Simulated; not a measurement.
# C2SCl4, revPBE: a self-consistent calculation at fixed positions

Program: an electronic-structure code (development build), plane waves with its own PAW datasets. The system is an isolated atom, molecule or cluster in a periodic box.

## Input

Lengths are in Å, energies in eV and positions fractional. Keys for the starting density, mixing and convergence are left out.

```yaml
crystal:
  lattice:
    - [13.905379, 0.0, 0.0]
    - [0.0, 10.75252, 0.0]
    - [0.0, 0.0, 11.222421]
  atoms:
    - { symbol: C, position: [0.384123283, 0.527160057, 0.433164026], spin: 1.0 }
    - { symbol: S, position: [0.503739613, 0.487196533, 0.398305018], spin: 0.0 }
    - { symbol: C, position: [0.577250861, 0.609381948, 0.466166784], spin: 1.0 }
    - { symbol: Cl, position: [0.370829282, 0.576972477, 0.592419344], spin: 0.0 }
    - { symbol: Cl, position: [0.308738054, 0.390618052, 0.420975101], spin: 0.0 }
    - { symbol: Cl, position: [0.602839378, 0.571329644, 0.61684197], spin: 0.0 }
    - { symbol: Cl, position: [0.691261946, 0.603949077, 0.38315803], spin: 0.0 }
kpoints:
  mp_grid: { grid: [1, 1, 1], shift: [0.0, 0.0, 0.0] }
magnetization:
  spin_polarized: true
scf:
  occupations: { method: fermi_dirac, width: 0.0758 }
hamiltonian:
  pseudopotentials: { kind: paw }
  xc: revpbe
basis:
  ecutwfc: 420
```

## Result

- Free energy: -5734.4653 eV per cell, -819.2093 eV per atom (its zero depends on the PAW datasets)
- Energy extrapolated to zero smearing: -5734.4648 eV per cell
- Valence electrons: 42
- k-points at the start of the run: 1
- Spin: collinear
- Total spin moment of the cell: about 0.0 μB

Electrons near each atom are the smooth valence density's integral over a sphere (radii in Å: C 1.06, S 1.32, Cl 1.28). The spheres may overlap, only waves up to 11 Å⁻¹ are summed, and the values aren't ionic charges. The spin moments are the program's own, from other spheres that don't overlap.

| Atom | Electrons | Spin moment, μB |
|---|---|---|
| C 1 | 3.81 | -0.29 |
| S 2 | 5.64 | -0.01 |
| C 3 | 3.81 | 0.31 |
| Cl 4 | 6.22 | -0.06 |
| Cl 5 | 6.27 | -0.04 |
| Cl 6 | 6.31 | 0.05 |
| Cl 7 | 6.25 | 0.04 |

Long-wave Fourier components of the smooth valence density, as the integral over the cell of the density times exp(-iG·r), in electrons:

| h k l | d, Å | Re | Im |
|---|---|---|---|
| 1 0 0 | 13.905 | -27.0 | -1.49 |
| 0 0 1 | 11.222 | -33.0 | -5.18 |
| 0 1 0 | 10.752 | -34.4 | 8.43 |
| 1 0 1 | 8.733 | 21.8 | 4.11 |
| 1 0 -1 | 8.733 | 20.7 | 0.50 |
| 1 1 0 | 8.506 | 15.0 | -4.81 |
| 1 -1 0 | 8.506 | 30.2 | 7.83 |
| 0 1 1 | 7.764 | 24.7 | -2.38 |
| 0 1 -1 | 7.764 | 29.2 | -10.3 |
| 2 0 0 | 6.953 | -0.28 | 0.60 |
| 1 1 1 | 6.779 | -10.4 | 5.43 |
| 1 1 -1 | 6.779 | -13.6 | 0.30 |
| 1 -1 1 | 6.779 | -25.7 | -12.8 |
| 1 -1 -1 | 6.779 | -21.4 | -1.41 |

This state isn't known to be the ground state.
